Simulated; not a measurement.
# Pb2SrC2, r2SCAN: a self-consistent calculation at fixed positions

Program: an electronic-structure code (development build), plane waves with its own PAW datasets. The cell is a known structure type with other elements put in, at an estimated volume. It was generated, and needn't be a real material.

## Input

Lengths are in Å, energies in eV and positions fractional. Keys for the starting density, mixing and convergence are left out.

```yaml
crystal:
  lattice:
    - [0.0, 4.346991, 0.0]
    - [4.346991, 0.0, 0.0]
    - [2.173495, 2.173495, -5.453231]
  atoms:
    - { symbol: Pb, position: [0.378, 0.378, 0.244] }
    - { symbol: Pb, position: [0.622, 0.622, 0.756] }
    - { symbol: Sr, position: [0.0, 0.0, 0.0] }
    - { symbol: C, position: [0.75, 0.25, 0.5] }
    - { symbol: C, position: [0.25, 0.75, 0.5] }
kpoints:
  mp_grid: { grid: [5, 5, 4], shift: [0.0, 0.0, 0.0] }
magnetization:
  spin_polarized: false
scf:
  occupations: { method: gaussian, width: 0.2893 }
  lower_state_search: "off"
hamiltonian:
  pseudopotentials: { kind: paw }
  xc: r2scan
basis:
  ecutwfc: 500
```

## Result

- Free energy: -27892.5007 eV per cell, -5578.5001 eV per atom (its zero depends on the PAW datasets)
- Energy extrapolated to zero smearing: -27892.4653 eV per cell
- Valence electrons: 46
- k-points at the start of the run: 33
- Spin: not polarised

Electrons near each atom are the smooth valence density's integral over a sphere (radii in Å: Pb 1.40, Sr 1.40, C 1.06). The spheres may overlap, only waves up to 11 Å⁻¹ are summed, and the values aren't ionic charges.

| Atom | Electrons |
|---|---|
| Pb 1 | 12.20 |
| Pb 2 | 12.20 |
| Sr 3 | 8.05 |
| C 4 | 3.27 |
| C 5 | 3.27 |

Long-wave Fourier components of the smooth valence density, as its integral over the cell times exp(-iG·r), in electrons:

| h k l | d, Å | Re | Im |
|---|---|---|---|
| 0 0 1 | 5.453 | 1.41 | 0.00 |
| 0 1 0 | 4.038 | -7.80 | 0.00 |
| 0 1 1 | 4.038 | -7.80 | 0.00 |
| 1 0 0 | 4.038 | -7.80 | 0.00 |
| 1 0 1 | 4.038 | -7.80 | 0.00 |
| 1 1 1 | 3.074 | 15.3 | 0.00 |
| 1 -1 0 | 3.074 | 15.3 | 0.00 |
| 0 1 -1 | 2.789 | 13.3 | 0.00 |
| 1 0 -1 | 2.789 | 13.3 | 0.00 |
| 0 1 2 | 2.789 | 13.3 | 0.00 |
| 1 0 2 | 2.789 | 13.3 | 0.00 |
| 0 0 2 | 2.727 | -5.37 | 0.00 |
| 1 1 0 | 2.678 | 8.50 | 0.00 |
| 1 1 2 | 2.678 | 8.49 | 0.00 |

This state isn't known to be the ground state.
